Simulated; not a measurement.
# Sr4Pd4In2, a composed functional: a self-consistent calculation at fixed positions

Program: an electronic-structure code (development build), plane waves with its own PAW datasets. The cell is strained, with displaced atoms. It was generated, and needn't be a real material.

## Input

Lengths are in Å, energies in eV and positions fractional. Keys for the starting density, mixing and convergence are left out.

```yaml
crystal:
  lattice:
    - [0.223688, 6.321109, -0.064764]
    - [5.130356, -2.966203, 0.022845]
    - [1.978551, 0.159415, -8.373806]
  atoms:
    - { symbol: Sr, position: [0.457168, 0.674107, 0.652631] }
    - { symbol: Sr, position: [0.803681, 0.314245, 0.84744] }
    - { symbol: Sr, position: [0.482704, 0.281944, 0.364116] }
    - { symbol: Sr, position: [0.23463, 0.694053, 0.150626] }
    - { symbol: Pd, position: [0.253935, 0.275004, 0.986729] }
    - { symbol: Pd, position: [0.00848, 0.729935, 0.504571] }
    - { symbol: Pd, position: [0.777193, 0.762769, 0.995211] }
    - { symbol: Pd, position: [0.000376, 0.234075, 0.515675] }
    - { symbol: In, position: [0.119427, 0.997835, 0.757967] }
    - { symbol: In, position: [0.868539, 0.024292, 0.241112] }
kpoints:
  mp_grid: { grid: [3, 4, 2], shift: [0.5, 0.0, 0.5] }
magnetization:
  spin_polarized: false
scf:
  occupations: { method: fermi_dirac, width: 0.0397 }
  lower_state_search: "off"
hamiltonian:
  pseudopotentials: { kind: paw }
  xc: { exchange: b88, correlation: pbe }
basis:
  ecutwfc: 420
```

## Result

- Free energy: -53432.5917 eV per cell, -5343.2592 eV per atom (its zero depends on the PAW datasets)
- Energy extrapolated to zero smearing: -53432.5797 eV per cell
- Valence electrons: 138
- k-points at the start of the run: 12
- Spin: not polarised

Electrons near each atom are the smooth valence density's integral over a sphere (radii in Å: Sr 1.40, Pd 1.40, In 1.40). The spheres may overlap, only waves up to 11 Å⁻¹ are summed, and the values aren't ionic charges.

| Atom | Electrons |
|---|---|
| Sr 1 | 8.02 |
| Sr 2 | 8.04 |
| Sr 3 | 8.01 |
| Sr 4 | 8.02 |
| Pd 5 | 17.22 |
| Pd 6 | 17.17 |
| Pd 7 | 17.24 |
| Pd 8 | 17.24 |
| In 9 | 11.63 |
| In 10 | 11.48 |

Long-wave Fourier components of the smooth valence density, as its integral over the cell times exp(-iG·r), in electrons:

| h k l | d, Å | Re | Im |
|---|---|---|---|
| 0 0 1 | 8.369 | 0.67 | 4.73 |
| 1 0 0 | 5.527 | 37.7 | -3.75 |
| 1 -1 0 | 5.211 | 32.7 | 3.86 |
| 0 1 0 | 5.091 | 9.18 | -1.88 |
| 1 0 1 | 4.949 | -11.9 | 5.72 |
| 0 1 1 | 4.877 | 0.57 | -0.69 |
| 1 -1 -1 | 4.639 | 16.0 | -0.96 |
| 1 0 -1 | 4.336 | -22.1 | -1.45 |
| 1 -1 1 | 4.236 | 26.6 | 4.43 |
| 0 0 2 | 4.184 | 30.5 | -0.21 |
| 0 1 -1 | 3.963 | -0.43 | 2.58 |
| 0 1 2 | 3.674 | 3.11 | 1.40 |
| 1 0 2 | 3.592 | 9.33 | -3.22 |
| 1 -1 -2 | 3.437 | 2.00 | -5.42 |

This state isn't known to be the ground state.
